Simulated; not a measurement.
# Lu4S8Mg2, PBEsol: a self-consistent calculation at fixed positions

Program: an electronic-structure code (development build), plane waves with its own PAW datasets. The cell is a slab in vacuum. It was generated, and needn't be a real material.

## Input

Lengths are in Å, energies in eV and positions fractional. Keys for the starting density, mixing and convergence are left out.

```yaml
crystal:
  lattice:
    - [7.283062, 0.0, 0.0]
    - [3.431517, 6.567801, 0.0]
    - [0.0, 0.0, 22.5931017]
  atoms:
    - { symbol: Lu, position: [0.793157, 0.760037, 0.48126957] }
    - { symbol: Lu, position: [0.956571, 0.920254, 0.62377897] }
    - { symbol: Lu, position: [0.774714, 0.261426, 0.48270083] }
    - { symbol: Lu, position: [0.276909, 0.775844, 0.47958574] }
    - { symbol: S, position: [0.445654, 0.431545, 0.41031485] }
    - { symbol: S, position: [0.937323, 0.928275, 0.40313799] }
    - { symbol: S, position: [0.442184, 0.927876, 0.41174673] }
    - { symbol: S, position: [0.61256, 0.096362, 0.55513109] }
    - { symbol: S, position: [0.6276, 0.58815, 0.55058475] }
    - { symbol: S, position: [0.116422, 0.089047, 0.55290656] }
    - { symbol: S, position: [0.9511, 0.431745, 0.41280006] }
    - { symbol: S, position: [0.127221, 0.582046, 0.55341296] }
    - { symbol: Mg, position: [0.286549, 0.243259, 0.58863182] }
    - { symbol: Mg, position: [0.266395, 0.278281, 0.37622103] }
kpoints:
  mp_grid: { grid: [3, 3, 1], shift: [0.0, 0.0, 0.0] }
magnetization:
  spin_polarized: false
scf:
  occupations: { method: fermi_dirac }
  lower_state_search: "off"
hamiltonian:
  pseudopotentials: { kind: paw }
  xc: pbesol
efield:
  axis: 3
  dipole_correction: true
basis:
  ecutwfc: 420
```

## Result

- Free energy: -69365.7947 eV per cell, -4954.6996 eV per atom (its zero depends on the PAW datasets)
- Energy extrapolated to zero smearing: -69365.6811 eV per cell
- Valence electrons: 168
- k-points at the start of the run: 5
- Spin: not polarised

Electrons near each atom are the smooth valence density's integral over a sphere (radii in Å: Lu 1.40, S 1.32, Mg 1.40). The spheres may overlap, only waves up to 11 Å⁻¹ are summed, and the values aren't ionic charges.

| Atom | Electrons |
|---|---|
| Lu 1 | 22.92 |
| Lu 2 | 22.73 |
| Lu 3 | 22.90 |
| Lu 4 | 22.92 |
| S 5 | 5.34 |
| S 6 | 5.21 |
| S 7 | 5.33 |
| S 8 | 5.44 |
| S 9 | 5.34 |
| S 10 | 5.50 |
| S 11 | 5.38 |
| S 12 | 5.38 |
| Mg 13 | 9.32 |
| Mg 14 | 9.28 |

Long-wave Fourier components of the smooth valence density, as its integral over the cell times exp(-iG·r), in electrons:

| h k l | d, Å | Re | Im |
|---|---|---|---|
| 0 0 1 | 22.593 | -149 | 1.72 |
| 0 0 2 | 11.297 | 103 | 0.70 |
| 0 0 3 | 7.531 | -50.7 | -8.19 |
| 0 1 0 | 6.568 | 21.4 | 15.5 |
| 1 0 0 | 6.455 | 24.1 | 10.5 |
| 0 1 1 | 6.307 | -21.3 | -1.35 |
| 0 1 -1 | 6.307 | -10.4 | -30.0 |
| 1 1 0 | 6.282 | 20.5 | 14.6 |
| 1 0 1 | 6.207 | -21.8 | 1.59 |
| 1 0 -1 | 6.207 | -14.7 | -25.9 |
| 1 1 1 | 6.053 | -29.4 | 0.62 |
| 1 1 -1 | 6.053 | -8.75 | -18.7 |
| 0 1 2 | 5.678 | 7.62 | -3.35 |
| 0 1 -2 | 5.678 | -1.95 | 36.5 |

This state isn't known to be the ground state.
